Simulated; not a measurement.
# URu3B2, r2SCAN: a self-consistent calculation at fixed positions

Program: an electronic-structure code (development build), plane waves with its own PAW datasets. The cell matches entry 1510825 of the Crystallography Open Database, at 1.039 times its volume per atom.

## Input

Lengths are in Å, energies in eV and positions fractional. Keys for the starting density, mixing and convergence are left out.

```yaml
crystal:
  lattice:
    - [5.546134, 0.0, 0.0]
    - [-2.773067, 4.803098, 0.0]
    - [0.0, 0.0, 2.997911]
  atoms:
    - { symbol: U, position: [0.0, 0.0, 0.0] }
    - { symbol: Ru, position: [0.5, 0.0, 0.5] }
    - { symbol: Ru, position: [0.5, 0.5, 0.5] }
    - { symbol: Ru, position: [0.0, 0.5, 0.5] }
    - { symbol: B, position: [0.3333, 0.6667, 0.0] }
    - { symbol: B, position: [0.6666, 0.3333, 0.0] }
kpoints:
  mp_grid: { grid: [4, 4, 6], shift: [0.0, 0.0, 0.5] }
magnetization:
  spin_polarized: false
scf:
  occupations: { method: fermi_dirac, width: 0.05 }
  lower_state_search: standard
hamiltonian:
  pseudopotentials: { kind: paw }
  xc: r2scan
basis:
  ecutwfc: 500
```

## Result

- Free energy: -32087.0669 eV per cell, -5347.8445 eV per atom (its zero depends on the PAW datasets)
- Energy extrapolated to zero smearing: -32087.0424 eV per cell
- Valence electrons: 68
- k-points at the start of the run: 21
- Spin: not polarised

Electrons near each atom are the smooth valence density's integral over a sphere (radii in Å: U 1.40, Ru 1.40, B 1.15). The spheres may overlap, only waves up to 11 Å⁻¹ are summed, and the values aren't ionic charges.

| Atom | Electrons |
|---|---|
| U 1 | 10.92 |
| Ru 2 | 15.54 |
| Ru 3 | 15.54 |
| Ru 4 | 15.54 |
| B 5 | 3.15 |
| B 6 | 3.15 |

Long-wave Fourier components of the smooth valence density, as the integral over the cell of the density times exp(-iG·r), in electrons:

| h k l | d, Å | Re | Im |
|---|---|---|---|
| 0 1 0 | 4.803 | -5.78 | 0.00 |
| 1 0 0 | 4.803 | -5.78 | 0.00 |
| 1 -1 0 | 4.803 | -5.78 | 0.00 |
| 0 0 1 | 2.998 | -20.9 | 0.00 |
| 1 1 0 | 2.773 | -2.00 | 0.00 |
| 1 -2 0 | 2.773 | -2.00 | 0.00 |
| 2 -1 0 | 2.773 | -2.00 | 0.00 |
| 0 1 1 | 2.543 | 10.9 | 0.00 |
| 0 1 -1 | 2.543 | 10.9 | 0.00 |
| 1 0 1 | 2.543 | 10.9 | 0.00 |
| 1 0 -1 | 2.543 | 10.9 | 0.00 |
| 1 -1 1 | 2.543 | 10.9 | 0.00 |
| 1 -1 -1 | 2.543 | 10.9 | 0.00 |
| 0 2 0 | 2.401 | 25.1 | 0.00 |

This state isn't known to be the ground state.
